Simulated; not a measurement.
# Pt4Na2, r2SCAN: a self-consistent calculation at fixed positions

Program: an electronic-structure code (development build), plane waves with its own PAW datasets. The cell matches entry 2020042 of the Crystallography Open Database, at 1.032 times its volume per atom.

## Input

Lengths are in Å, energies in eV and positions fractional. Keys for the starting density, mixing and convergence are left out.

```yaml
crystal:
  lattice:
    - [0.0, 3.780889, 3.780889]
    - [3.780889, 0.0, 3.780889]
    - [3.780889, 3.780889, 0.0]
  atoms:
    - { symbol: Pt, position: [0.5, 0.5, 0.5] }
    - { symbol: Pt, position: [0.0, 0.5, 0.5] }
    - { symbol: Pt, position: [0.5, 0.5, 0.0] }
    - { symbol: Pt, position: [0.5, 0.0, 0.5] }
    - { symbol: Na, position: [0.125, 0.125, 0.125] }
    - { symbol: Na, position: [0.875, 0.875, 0.875] }
kpoints:
  mp_grid: { grid: [4, 4, 4], shift: [0.0, 0.0, 0.0] }
magnetization:
  spin_polarized: false
scf:
  occupations: { method: fermi_dirac }
  lower_state_search: "off"
hamiltonian:
  pseudopotentials: { kind: paw }
  xc: r2scan
basis:
  ecutwfc: 500
```

## Result

- Free energy: -53126.7001 eV per cell, -8854.4500 eV per atom (its zero depends on the PAW datasets)
- Energy extrapolated to zero smearing: -53126.6357 eV per cell
- Valence electrons: 90
- k-points at the start of the run: 8
- Spin: not polarised

Electrons near each atom are the smooth valence density's integral over a sphere (radii in Å: Pt 1.40, Na 1.40). The spheres may overlap, only waves up to 11 Å⁻¹ are summed, and the values aren't ionic charges.

| Atom | Electrons |
|---|---|
| Pt 1 | 17.06 |
| Pt 2 | 17.06 |
| Pt 3 | 17.06 |
| Pt 4 | 17.06 |
| Na 5 | 8.35 |
| Na 6 | 8.35 |

Long-wave Fourier components of the smooth valence density, as its integral over the cell times exp(-iG·r), in electrons:

| h k l | d, Å | Re | Im |
|---|---|---|---|
| 0 1 0 | 4.366 | -17.3 | 0.00 |
| 1 0 0 | 4.366 | -17.3 | 0.00 |
| 0 0 1 | 4.366 | -17.3 | 0.00 |
| 1 1 1 | 4.366 | 17.3 | 0.00 |
| 1 -1 0 | 2.674 | 12.5 | 0.00 |
| 1 2 1 | 2.674 | -12.5 | 0.00 |
| 2 1 1 | 2.674 | -12.5 | 0.00 |
| 0 1 -1 | 2.674 | 12.5 | 0.00 |
| 1 0 -1 | 2.674 | 12.5 | 0.00 |
| 1 1 2 | 2.674 | -12.5 | 0.00 |
| 0 2 1 | 2.280 | -24.0 | 0.00 |
| 1 2 0 | 2.280 | -24.0 | 0.00 |
| 1 -1 1 | 2.280 | 24.0 | 0.00 |
| 1 -1 -1 | 2.280 | 24.0 | 0.00 |

This state isn't known to be the ground state.
